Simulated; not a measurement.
# Cl10Ag2B2, r2SCAN: a self-consistent calculation at fixed positions

Program: an electronic-structure code (development build), plane waves with its own PAW datasets. The cell is a slab in vacuum. It was generated, and needn't be a real material.

## Input

Lengths are in Å, energies in eV and positions fractional. Keys for the starting density, mixing and convergence are left out.

```yaml
crystal:
  lattice:
    - [9.87181, 0.0, 0.0]
    - [-0.028452, -8.328634, 0.0]
    - [0.0, 0.0, 14.331488]
  atoms:
    - { symbol: Cl, position: [0.912338, 0.5949, 0.243508] }
    - { symbol: Cl, position: [0.207031, 0.322527, 0.122439] }
    - { symbol: Cl, position: [0.003344, 0.912243, 0.210193] }
    - { symbol: Cl, position: [0.426757, 0.184904, 0.030937] }
    - { symbol: Cl, position: [0.53691, 0.403869, 0.244171] }
    - { symbol: Cl, position: [0.966773, 0.688604, 0.065036] }
    - { symbol: Cl, position: [0.431136, 0.101743, 0.279693] }
    - { symbol: Cl, position: [0.731852, 0.810509, 0.157339] }
    - { symbol: Cl, position: [0.821645, 0.249325, 0.074909] }
    - { symbol: Cl, position: [0.342553, 0.755137, 0.116813] }
    - { symbol: Ag, position: [0.95261, 0.241994, 0.227866] }
    - { symbol: Ag, position: [0.491204, 0.745485, 0.26157] }
    - { symbol: B, position: [0.901976, 0.747876, 0.172866] }
    - { symbol: B, position: [0.263991, 0.252577, 0.01548] }
kpoints:
  mp_grid: { grid: [2, 2, 1], shift: [0.0, 0.5, 0.0] }
magnetization:
  spin_polarized: false
scf:
  occupations: { method: fermi_dirac, width: 0.1151 }
  lower_state_search: "off"
hamiltonian:
  pseudopotentials: { kind: paw }
  xc: r2scan
basis:
  ecutwfc: 500
```

## Result

- Free energy: -26357.9080 eV per cell, -1882.7077 eV per atom (its zero depends on the PAW datasets)
- Energy extrapolated to zero smearing: -26357.6212 eV per cell
- Valence electrons: 114
- k-points at the start of the run: 2
- Spin: not polarised

Electrons near each atom are the smooth valence density's integral over a sphere (radii in Å: Cl 1.28, Ag 1.40, B 1.15). The spheres may overlap, only waves up to 11 Å⁻¹ are summed, and the values aren't ionic charges.

| Atom | Electrons |
|---|---|
| Cl 1 | 6.54 |
| Cl 2 | 6.30 |
| Cl 3 | 6.38 |
| Cl 4 | 6.28 |
| Cl 5 | 5.97 |
| Cl 6 | 6.39 |
| Cl 7 | 5.97 |
| Cl 8 | 6.38 |
| Cl 9 | 6.06 |
| Cl 10 | 6.06 |
| Ag 11 | 17.74 |
| Ag 12 | 17.70 |
| B 13 | 4.22 |
| B 14 | 2.96 |

Long-wave Fourier components of the smooth valence density, as its integral over the cell times exp(-iG·r), in electrons:

| h k l | d, Å | Re | Im |
|---|---|---|---|
| 0 0 1 | 14.332 | 39.1 | -88.6 |
| 1 0 0 | 9.872 | 1.75 | 4.61 |
| 0 1 0 | 8.329 | 0.30 | 0.07 |
| 1 0 1 | 8.130 | 15.3 | -2.85 |
| 1 0 -1 | 8.130 | 0.66 | 0.02 |
| 0 1 1 | 7.201 | 4.90 | -5.08 |
| 0 1 -1 | 7.201 | -5.29 | -5.32 |
| 0 0 2 | 7.166 | -44.6 | -36.8 |
| 1 -1 0 | 6.377 | 0.96 | 13.4 |
| 1 1 0 | 6.355 | -6.42 | -18.5 |
| 1 -1 1 | 5.826 | 18.6 | -3.59 |
| 1 -1 -1 | 5.826 | -17.1 | -0.54 |
| 1 1 1 | 5.809 | -28.5 | 5.94 |
| 1 1 -1 | 5.809 | 16.9 | 4.84 |

This state isn't known to be the ground state.
